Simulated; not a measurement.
# Cl2Tl2, a composed functional: a self-consistent calculation at fixed positions

Program: an electronic-structure code (development build), plane waves with its own PAW datasets. The cell is a known structure type with other elements put in, then strained and with its atoms displaced. It was generated, and needn't be a real material.

## Input

Lengths are in Å, energies in eV and positions fractional. Keys for the starting density, mixing and convergence are left out.

```yaml
crystal:
  lattice:
    - [3.729486, -0.012323, -0.017252]
    - [-1.875415, 3.251085, 0.023384]
    - [-0.035068, -2.121611, 9.100441]
  atoms:
    - { symbol: Cl, position: [0.426896, 0.730271, 0.156432] }
    - { symbol: Cl, position: [0.491873, 0.16359, 0.802241] }
    - { symbol: Tl, position: [0.24594, 0.385042, 0.647817] }
    - { symbol: Tl, position: [0.700606, 0.494808, 0.340815] }
kpoints:
  mp_grid: { grid: [6, 6, 2], shift: [0.0, 0.0, 0.0] }
magnetization:
  spin_polarized: false
scf:
  occupations: { method: fermi_dirac }
  lower_state_search: "off"
hamiltonian:
  pseudopotentials: { kind: paw }
  xc: { exchange: { rpbe: 0.78, pbe: 0.22 }, correlation: lda }
basis:
  ecutwfc: 420
```

## Result

- Free energy: -25305.6149 eV per cell, -6326.4037 eV per atom (its zero depends on the PAW datasets)
- Energy extrapolated to zero smearing: -25305.6149 eV per cell
- Valence electrons: 40
- k-points at the start of the run: 40
- Spin: not polarised

Electrons near each atom are the smooth valence density's integral over a sphere (radii in Å: Cl 1.28, Tl 1.40). The spheres may overlap, only waves up to 11 Å⁻¹ are summed, and the values aren't ionic charges.

| Atom | Electrons |
|---|---|
| Cl 1 | 6.29 |
| Cl 2 | 6.46 |
| Tl 3 | 11.53 |
| Tl 4 | 11.32 |

Long-wave Fourier components of the smooth valence density, as its integral over the cell times exp(-iG·r), in electrons:

| h k l | d, Å | Re | Im |
|---|---|---|---|
| 0 0 1 | 9.110 | -7.85 | 0.22 |
| 0 0 2 | 4.555 | -12.6 | -2.17 |
| 1 -1 0 | 3.225 | 3.63 | -1.18 |
| 0 1 -1 | 3.219 | -2.31 | 0.08 |
| 1 0 0 | 3.201 | -9.29 | -2.26 |
| 0 1 0 | 3.163 | -11.4 | -4.56 |
| 1 -1 1 | 3.146 | -9.28 | 2.70 |
| 1 0 -1 | 3.141 | -12.5 | -1.64 |
| 0 0 3 | 3.037 | 6.88 | -1.23 |
| 1 -1 -1 | 2.944 | -0.73 | -0.09 |
| 0 1 -2 | 2.921 | 2.05 | 2.13 |
| 1 0 1 | 2.912 | 7.90 | 0.88 |
| 0 1 1 | 2.801 | 15.4 | 7.03 |
| 1 0 -2 | 2.781 | 17.4 | 1.22 |

This state isn't known to be the ground state.
